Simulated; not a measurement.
# BaNbO3, B3LYP: a self-consistent calculation at fixed positions

Program: an electronic-structure code (development build), plane waves with its own PAW datasets. The cell matches entry 2002122 of the Crystallography Open Database, at 0.987 times its volume per atom.

## Input

Lengths are in Å, energies in eV and positions fractional. Keys for the starting density, mixing and convergence are left out.

```yaml
crystal:
  lattice:
    - [4.021631, 0.0, 0.0]
    - [0.0, 4.021631, 0.0]
    - [0.0, 0.0, 4.021631]
  atoms:
    - { symbol: Ba, position: [0.5, 0.5, 0.5] }
    - { symbol: Nb, position: [0.0, 0.0, 0.0], spin: 1.0 }
    - { symbol: O, position: [0.0, 0.0, 0.5] }
    - { symbol: O, position: [0.5, 0.0, 0.0] }
    - { symbol: O, position: [0.0, 0.5, 0.0] }
kpoints:
  mp_grid: { grid: [5, 5, 5], shift: [0, 0, 0] }
magnetization:
  spin_polarized: true
scf:
  occupations: { method: fermi_dirac, width: 0.145 }
hamiltonian:
  pseudopotentials: { kind: paw }
  xc: b3lyp
basis:
  ecutwfc: 420
```

## Result

- Free energy: -12244.2238 eV per cell, -2448.8448 eV per atom (its zero depends on the PAW datasets)
- Energy extrapolated to zero smearing: -12244.1925 eV per cell
- Valence electrons: 41
- k-points at the start of the run: 10
- Spin: collinear
- Total spin moment of the cell: about 0.2 μB

Electrons near each atom are the smooth valence density's integral over a sphere (radii in Å: Ba 1.40, Nb 1.40, O 0.95). The spheres may overlap, only waves up to 11 Å⁻¹ are summed, and the values aren't ionic charges. The spin moments are the program's own, from other spheres that don't overlap.

| Atom | Electrons | Spin moment, μB |
|---|---|---|
| Ba 1 | 7.45 | 0.00 |
| Nb 2 | 12.04 | 0.09 |
| O 3 | 5.83 | 0.00 |
| O 4 | 5.83 | 0.00 |
| O 5 | 5.83 | 0.00 |

Long-wave Fourier components of the smooth valence density, as its integral over the cell times exp(-iG·r), in electrons:

| h k l | d, Å | Re | Im |
|---|---|---|---|
| 0 0 1 | 4.022 | 8.56 | 0.00 |
| 0 1 0 | 4.022 | 8.56 | 0.00 |
| 1 0 0 | 4.022 | 8.56 | 0.00 |
| 0 1 1 | 2.844 | 5.00 | 0.00 |
| 0 1 -1 | 2.844 | 5.00 | 0.00 |
| 1 0 1 | 2.844 | 5.00 | 0.00 |
| 1 0 -1 | 2.844 | 5.00 | 0.00 |
| 1 1 0 | 2.844 | 5.00 | 0.00 |
| 1 -1 0 | 2.844 | 5.00 | 0.00 |
| 1 1 1 | 2.322 | -8.08 | 0.00 |
| 1 1 -1 | 2.322 | -8.08 | 0.00 |
| 1 -1 1 | 2.322 | -8.08 | 0.00 |
| 1 -1 -1 | 2.322 | -8.08 | 0.00 |
| 0 0 2 | 2.011 | 14.0 | 0.00 |

This state isn't known to be the ground state.
